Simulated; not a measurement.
# Nb2B2O8, PBE: a self-consistent calculation at fixed positions

Program: an electronic-structure code (development build), plane waves with its own PAW datasets. The cell is strained, with displaced atoms. It was generated, and needn't be a real material.

## Input

Lengths are in Å, energies in eV and positions fractional. Keys for the starting density, mixing and convergence are left out.

```yaml
crystal:
  lattice:
    - [-3.133335, 3.320254, 2.893915]
    - [3.165155, -3.103656, 2.684232]
    - [3.213613, 3.183934, -2.648122]
  atoms:
    - { symbol: Nb, position: [0.883013, 0.130136, 0.752322] }
    - { symbol: Nb, position: [0.137293, 0.887029, 0.257942] }
    - { symbol: B, position: [0.626817, 0.384028, 0.249997] }
    - { symbol: B, position: [0.376603, 0.620324, 0.748892] }
    - { symbol: O, position: [0.267725, 0.199964, 0.071348] }
    - { symbol: O, position: [0.197974, 0.623898, 0.917254] }
    - { symbol: O, position: [0.625008, 0.190099, 0.428707] }
    - { symbol: O, position: [0.199996, 0.273589, 0.577071] }
    - { symbol: O, position: [0.729142, 0.78953, 0.923506] }
    - { symbol: O, position: [0.802079, 0.734388, 0.429779] }
    - { symbol: O, position: [0.369244, 0.797117, 0.56698] }
    - { symbol: O, position: [0.803347, 0.366398, 0.069502] }
kpoints:
  mp_grid: { grid: [4, 4, 4], shift: [0.5, 0.0, 0.0] }
magnetization:
  spin_polarized: false
scf:
  occupations: { method: fermi_dirac }
  lower_state_search: "off"
hamiltonian:
  pseudopotentials: { kind: paw }
  xc: pbe
basis:
  ecutwfc: 420
```

## Result

- Free energy: -13965.8291 eV per cell, -1163.8191 eV per atom (its zero depends on the PAW datasets)
- Energy extrapolated to zero smearing: -13965.8291 eV per cell
- Valence electrons: 80
- k-points at the start of the run: 32
- Spin: not polarised

Electrons near each atom are the smooth valence density's integral over a sphere (radii in Å: Nb 1.40, B 1.15, O 0.95). The spheres may overlap, only waves up to 11 Å⁻¹ are summed, and the values aren't ionic charges.

| Atom | Electrons |
|---|---|
| Nb 1 | 11.53 |
| Nb 2 | 11.44 |
| B 3 | 4.27 |
| B 4 | 4.71 |
| O 5 | 5.79 |
| O 6 | 5.85 |
| O 7 | 5.81 |
| O 8 | 5.87 |
| O 9 | 5.77 |
| O 10 | 5.83 |
| O 11 | 5.82 |
| O 12 | 5.81 |

Long-wave Fourier components of the smooth valence density, as the integral over the cell of the density times exp(-iG·r), in electrons:

| h k l | d, Å | Re | Im |
|---|---|---|---|
| 0 0 1 | 4.604 | -0.56 | 0.66 |
| 1 -1 0 | 4.494 | 0.33 | 0.52 |
| 1 0 0 | 4.393 | 8.08 | -0.94 |
| 0 1 0 | 4.214 | 7.89 | -0.56 |
| 1 0 -1 | 4.173 | 7.82 | -0.38 |
| 0 1 -1 | 4.074 | -8.04 | 0.43 |
| 1 -1 1 | 3.244 | -23.2 | 0.47 |
| 1 -1 -1 | 3.188 | 23.4 | -0.16 |
| 1 1 -1 | 2.783 | 0.42 | -0.68 |
| 1 0 1 | 2.668 | 3.24 | 1.13 |
| 2 -1 0 | 2.614 | 3.19 | 0.66 |
| 0 1 1 | 2.611 | -3.87 | -1.81 |
| 2 -1 -1 | 2.551 | -2.54 | -0.82 |
| 1 0 -2 | 2.521 | 2.76 | 0.51 |

This state isn't known to be the ground state.
